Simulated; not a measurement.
# Ga4S4, PBE: a self-consistent calculation at fixed positions

Program: an electronic-structure code (development build), plane waves with its own PAW datasets. The cell is strained, with displaced atoms. It was generated, and needn't be a real material.

## Input

Lengths are in Å, energies in eV and positions fractional. Keys for the starting density, mixing and convergence are left out.

```yaml
crystal:
  lattice:
    - [1.755114, 3.016644, 0.026518]
    - [-1.742037, 3.009094, 0.085015]
    - [-0.252916, 0.278409, 15.161165]
  atoms:
    - { symbol: Ga, position: [0.385405, 0.362054, 0.157854] }
    - { symbol: Ga, position: [0.654624, 0.685439, 0.664305] }
    - { symbol: Ga, position: [0.243894, 0.370891, 0.336134] }
    - { symbol: Ga, position: [0.630298, 0.645407, 0.811277] }
    - { symbol: S, position: [0.383989, 0.306174, 0.588832] }
    - { symbol: S, position: [0.76798, 0.601266, 0.099299] }
    - { symbol: S, position: [0.312367, 0.348638, 0.882219] }
    - { symbol: S, position: [0.590316, 0.659497, 0.407993] }
kpoints:
  mp_grid: { grid: [6, 6, 2], shift: [0.0, 0.5, 0.5] }
magnetization:
  spin_polarized: false
scf:
  occupations: { method: fermi_dirac }
  lower_state_search: "off"
hamiltonian:
  pseudopotentials: { kind: paw }
  xc: pbe
basis:
  ecutwfc: 420
```

## Result

- Free energy: -18743.3036 eV per cell, -2342.9129 eV per atom (its zero depends on the PAW datasets)
- Energy extrapolated to zero smearing: -18743.3034 eV per cell
- Valence electrons: 76
- k-points at the start of the run: 36
- Spin: not polarised

Electrons near each atom are the smooth valence density's integral over a sphere (radii in Å: Ga 1.40, S 1.32). The spheres may overlap, only waves up to 11 Å⁻¹ are summed, and the values aren't ionic charges.

| Atom | Electrons |
|---|---|
| Ga 1 | 12.56 |
| Ga 2 | 12.47 |
| Ga 3 | 12.24 |
| Ga 4 | 12.54 |
| S 5 | 5.45 |
| S 6 | 5.70 |
| S 7 | 5.51 |
| S 8 | 5.46 |

Long-wave Fourier components of the smooth valence density, as its integral over the cell times exp(-iG·r), in electrons:

| h k l | d, Å | Re | Im |
|---|---|---|---|
| 0 0 1 | 15.147 | -2.15 | 1.58 |
| 0 0 2 | 7.574 | -18.3 | -2.25 |
| 0 0 3 | 5.049 | -1.71 | -7.02 |
| 0 0 4 | 3.787 | -28.4 | -4.25 |
| 1 0 0 | 3.030 | -23.1 | -1.02 |
| 0 0 5 | 3.029 | 3.18 | 4.47 |
| 0 1 0 | 3.016 | -27.5 | 1.16 |
| 1 1 0 | 3.011 | -17.7 | -1.47 |
| 0 1 1 | 2.986 | -21.5 | 0.53 |
| 1 0 -1 | 2.977 | 19.8 | 6.09 |
| 1 1 1 | 2.975 | 25.8 | 2.66 |
| 1 0 1 | 2.965 | -21.0 | -4.71 |
| 1 1 -1 | 2.933 | -18.4 | 2.58 |
| 0 1 -1 | 2.932 | 19.1 | -4.51 |

This state isn't known to be the ground state.
